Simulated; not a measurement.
# Li8Zn4Si4, r2SCAN: a self-consistent calculation at fixed positions

Program: an electronic-structure code (development build), plane waves with its own PAW datasets. The cell is strained, with displaced atoms. It was generated, and needn't be a real material.

## Input

Lengths are in Å, energies in eV and positions fractional. Keys for the starting density, mixing and convergence are left out.

```yaml
crystal:
  lattice:
    - [4.26941, -0.126977, -0.135676]
    - [-2.24467, 3.865935, -0.016219]
    - [-0.525452, -0.375901, 16.274289]
  atoms:
    - { symbol: Li, position: [0.252178, 0.633444, 0.040828] }
    - { symbol: Li, position: [0.610924, 0.253004, 0.974954] }
    - { symbol: Zn, position: [0.085048, 0.961403, 0.397797] }
    - { symbol: Zn, position: [0.9729, 0.017866, 0.614974] }
    - { symbol: Li, position: [0.360032, 0.70014, 0.556431] }
    - { symbol: Li, position: [0.62255, 0.325402, 0.471472] }
    - { symbol: Zn, position: [0.985972, 0.9812, 0.147052] }
    - { symbol: Zn, position: [0.030078, 0.038495, 0.858113] }
    - { symbol: Si, position: [0.391072, 0.680463, 0.857997] }
    - { symbol: Si, position: [0.603503, 0.331566, 0.136213] }
    - { symbol: Li, position: [0.310003, 0.66269, 0.700978] }
    - { symbol: Li, position: [0.686446, 0.413022, 0.290299] }
    - { symbol: Li, position: [0.345806, 0.699789, 0.193129] }
    - { symbol: Li, position: [0.623016, 0.299875, 0.798613] }
    - { symbol: Si, position: [0.273475, 0.621612, 0.392424] }
    - { symbol: Si, position: [0.689951, 0.323964, 0.632424] }
kpoints:
  mp_grid: { grid: [5, 5, 2], shift: [0.5, 0.5, 0.0] }
magnetization:
  spin_polarized: false
scf:
  occupations: { method: fermi_dirac, width: 0.062 }
  lower_state_search: "off"
hamiltonian:
  pseudopotentials: { kind: paw }
  xc: r2scan
basis:
  ecutwfc: 500
```

## Result

- Free energy: -17501.5639 eV per cell, -1093.8477 eV per atom (its zero depends on the PAW datasets)
- Energy extrapolated to zero smearing: -17501.5578 eV per cell
- Valence electrons: 88
- k-points at the start of the run: 26
- Spin: not polarised

Electrons near each atom are the smooth valence density's integral over a sphere (radii in Å: Li 1.40, Zn 1.40, Si 1.40). The spheres may overlap, only waves up to 11 Å⁻¹ are summed, and the values aren't ionic charges.

| Atom | Electrons |
|---|---|
| Li 1 | 2.56 |
| Li 2 | 2.60 |
| Zn 3 | 11.49 |
| Zn 4 | 11.37 |
| Li 5 | 2.88 |
| Li 6 | 2.86 |
| Zn 7 | 11.41 |
| Zn 8 | 11.39 |
| Si 9 | 3.33 |
| Si 10 | 3.42 |
| Li 11 | 2.84 |
| Li 12 | 2.71 |
| Li 13 | 2.87 |
| Li 14 | 2.86 |
| Si 15 | 3.44 |
| Si 16 | 3.39 |

Long-wave Fourier components of the smooth valence density, as its integral over the cell times exp(-iG·r), in electrons:

| h k l | d, Å | Re | Im |
|---|---|---|---|
| 0 0 1 | 16.236 | -4.08 | 1.27 |
| 0 0 2 | 8.118 | -0.99 | -2.03 |
| 0 0 3 | 5.412 | -11.0 | -1.03 |
| 0 0 4 | 4.059 | -34.7 | 3.95 |
| 1 -1 0 | 3.813 | 23.2 | -4.78 |
| 0 1 0 | 3.794 | 25.9 | 0.04 |
| 1 -1 -1 | 3.741 | 7.10 | 2.58 |
| 0 1 -1 | 3.735 | -6.76 | -4.05 |
| 1 -1 1 | 3.683 | -8.26 | 3.88 |
| 0 1 1 | 3.656 | 2.96 | -0.78 |
| 1 0 0 | 3.620 | 23.1 | -5.33 |
| 1 0 -1 | 3.594 | -0.70 | 1.61 |
| 0 1 -2 | 3.502 | -1.40 | 0.04 |
| 1 -1 -2 | 3.499 | -11.5 | -0.69 |

This state isn't known to be the ground state.
